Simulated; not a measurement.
# CNOH5, PBE: a self-consistent calculation at fixed positions

Program: an electronic-structure code (development build), plane waves with its own PAW datasets. The system is an isolated atom, molecule or cluster in a periodic box.

## Input

Lengths are in Å, energies in eV and positions fractional. Keys for the starting density, mixing and convergence are left out.

```yaml
crystal:
  lattice:
    - [11.922963, 0.0, 0.0]
    - [0.0, 14.143654, 0.0]
    - [0.0, 0.0, 12.382738]
  atoms:
    - { symbol: C, position: [0.492617512, 0.580660399, 0.47334461] }
    - { symbol: "N", position: [0.468400606, 0.490348232, 0.531510037] }
    - { symbol: O, position: [0.484630465, 0.420211917, 0.458253492] }
    - { symbol: H, position: [0.486853798, 0.638877658, 0.530848508] }
    - { symbol: H, position: [0.428382575, 0.588465733, 0.41247658] }
    - { symbol: H, position: [0.571617425, 0.574906443, 0.43910161] }
    - { symbol: H, position: [0.532960888, 0.481200568, 0.58752342] }
    - { symbol: H, position: [0.463479257, 0.361122342, 0.495671648] }
kpoints:
  mp_grid: { grid: [1, 1, 1], shift: [0.0, 0.0, 0.0] }
magnetization:
  spin_polarized: false
scf:
  occupations: { method: fermi_dirac }
  lower_state_search: "off"
hamiltonian:
  pseudopotentials: { kind: paw }
  xc: pbe
basis:
  ecutwfc: 420
```

## Result

- Free energy: -1280.2586 eV per cell, -160.0323 eV per atom (its zero depends on the PAW datasets)
- Energy extrapolated to zero smearing: -1280.2586 eV per cell
- Valence electrons: 20
- k-points at the start of the run: 1
- Spin: not polarised

Electrons near each atom are the smooth valence density's integral over a sphere (radii in Å: C 1.06, N 1.02, O 0.95, H 0.66). The spheres may overlap, only waves up to 11 Å⁻¹ are summed, and the values aren't ionic charges.

| Atom | Electrons |
|---|---|
| C 1 | 4.73 |
| N 2 | 5.57 |
| O 3 | 6.01 |
| H 4 | 0.87 |
| H 5 | 0.89 |
| H 6 | 0.95 |
| H 7 | 0.94 |
| H 8 | 1.00 |

Long-wave Fourier components of the smooth valence density, as its integral over the cell times exp(-iG·r), in electrons:

| h k l | d, Å | Re | Im |
|---|---|---|---|
| 0 1 0 | 14.144 | -17.5 | -0.40 |
| 0 0 1 | 12.383 | -18.7 | -1.50 |
| 1 0 0 | 11.923 | -19.0 | -1.88 |
| 0 1 1 | 9.317 | 16.3 | 1.56 |
| 0 1 -1 | 9.317 | 16.5 | -0.71 |
| 1 1 0 | 9.116 | 16.4 | 2.13 |
| 1 -1 0 | 9.116 | 16.9 | 1.20 |
| 1 0 1 | 8.589 | 17.8 | 3.19 |
| 1 0 -1 | 8.589 | 17.9 | 0.36 |
| 1 1 1 | 7.341 | -15.2 | -3.08 |
| 1 1 -1 | 7.341 | -15.5 | -1.00 |
| 1 -1 1 | 7.341 | -16.0 | -2.20 |
| 1 -1 -1 | 7.341 | -15.8 | 0.01 |
| 0 2 0 | 7.072 | 11.3 | 0.96 |

This state isn't known to be the ground state.
